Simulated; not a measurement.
# Sc2Pd4Ga2Y2As2, a composed functional: a self-consistent calculation at fixed positions

Program: an electronic-structure code (development build), plane waves with its own PAW datasets. The cell is a stack of two films. It was generated, and needn't be a real material.

## Input

Lengths are in Å, energies in eV and positions fractional. Keys for the starting density, mixing and convergence are left out.

```yaml
crystal:
  lattice:
    - [4.309388, 0.104689, -0.029585]
    - [2.245357, 3.788311, -0.034111]
    - [-0.100735, -0.075955, 14.544622]
  atoms:
    - { symbol: Sc, position: [0.238779, 0.12826, 0.027131] }
    - { symbol: Sc, position: [0.541722, 0.424871, 0.308882] }
    - { symbol: Pd, position: [0.255916, 0.114951, 0.237236] }
    - { symbol: Pd, position: [0.591493, 0.453913, 0.503197] }
    - { symbol: Pd, position: [0.597501, 0.437132, 0.091816] }
    - { symbol: Pd, position: [0.92781, 0.777994, 0.366806] }
    - { symbol: Ga, position: [0.841058, 0.824602, 0.17681] }
    - { symbol: Ga, position: [0.230854, 0.109204, 0.430122] }
    - { symbol: "Y", position: [0.550811, 0.583912, 0.723115] }
    - { symbol: "Y", position: [0.882373, 0.829441, 0.92506] }
    - { symbol: As, position: [0.958809, 0.833284, 0.639361] }
    - { symbol: As, position: [0.198292, 0.176095, 0.841425] }
kpoints:
  mp_grid: { grid: [5, 5, 2], shift: [0.0, 0.5, 0.0] }
magnetization:
  spin_polarized: false
scf:
  occupations: { method: fermi_dirac, width: 0.0367 }
  lower_state_search: "off"
hamiltonian:
  pseudopotentials: { kind: paw }
  xc: { exchange: { pbe: 0.42, rpw86: 0.58 }, correlation: pbesol }
basis:
  ecutwfc: 420
```

## Result

- Free energy: -57470.5760 eV per cell, -4789.2147 eV per atom (its zero depends on the PAW datasets)
- Energy extrapolated to zero smearing: -57470.5587 eV per cell
- Valence electrons: 172
- k-points at the start of the run: 26
- Spin: not polarised

Electrons near each atom are the smooth valence density's integral over a sphere (radii in Å: Sc 1.40, Pd 1.40, Ga 1.40, Y 1.40, As 1.40). The spheres may overlap, only waves up to 11 Å⁻¹ are summed, and the values aren't ionic charges.

| Atom | Electrons |
|---|---|
| Sc 1 | 9.85 |
| Sc 2 | 9.93 |
| Pd 3 | 17.49 |
| Pd 4 | 17.15 |
| Pd 5 | 17.39 |
| Pd 6 | 17.49 |
| Ga 7 | 12.26 |
| Ga 8 | 12.10 |
| Y 9 | 9.02 |
| Y 10 | 9.07 |
| As 11 | 14.13 |
| As 12 | 14.40 |

Long-wave Fourier components of the smooth valence density, as its integral over the cell times exp(-iG·r), in electrons:

| h k l | d, Å | Re | Im |
|---|---|---|---|
| 0 0 1 | 14.543 | -6.28 | -29.7 |
| 0 0 2 | 7.271 | -3.86 | 4.42 |
| 0 0 3 | 4.848 | -3.65 | -8.12 |
| 1 1 0 | 3.810 | 2.63 | -2.96 |
| 0 1 0 | 3.732 | 6.35 | -2.15 |
| 1 1 -1 | 3.701 | -16.8 | -12.6 |
| 1 1 1 | 3.671 | -9.96 | -2.56 |
| 1 0 0 | 3.654 | 2.65 | -1.07 |
| 0 0 4 | 3.636 | -9.33 | 3.70 |
| 0 1 -1 | 3.624 | 12.0 | -8.88 |
| 0 1 1 | 3.607 | 1.62 | -14.4 |
| 1 0 -1 | 3.549 | -3.39 | -11.1 |
| 1 0 1 | 3.538 | 0.38 | 1.04 |
| 1 1 -2 | 3.399 | 9.44 | 15.9 |

This state isn't known to be the ground state.
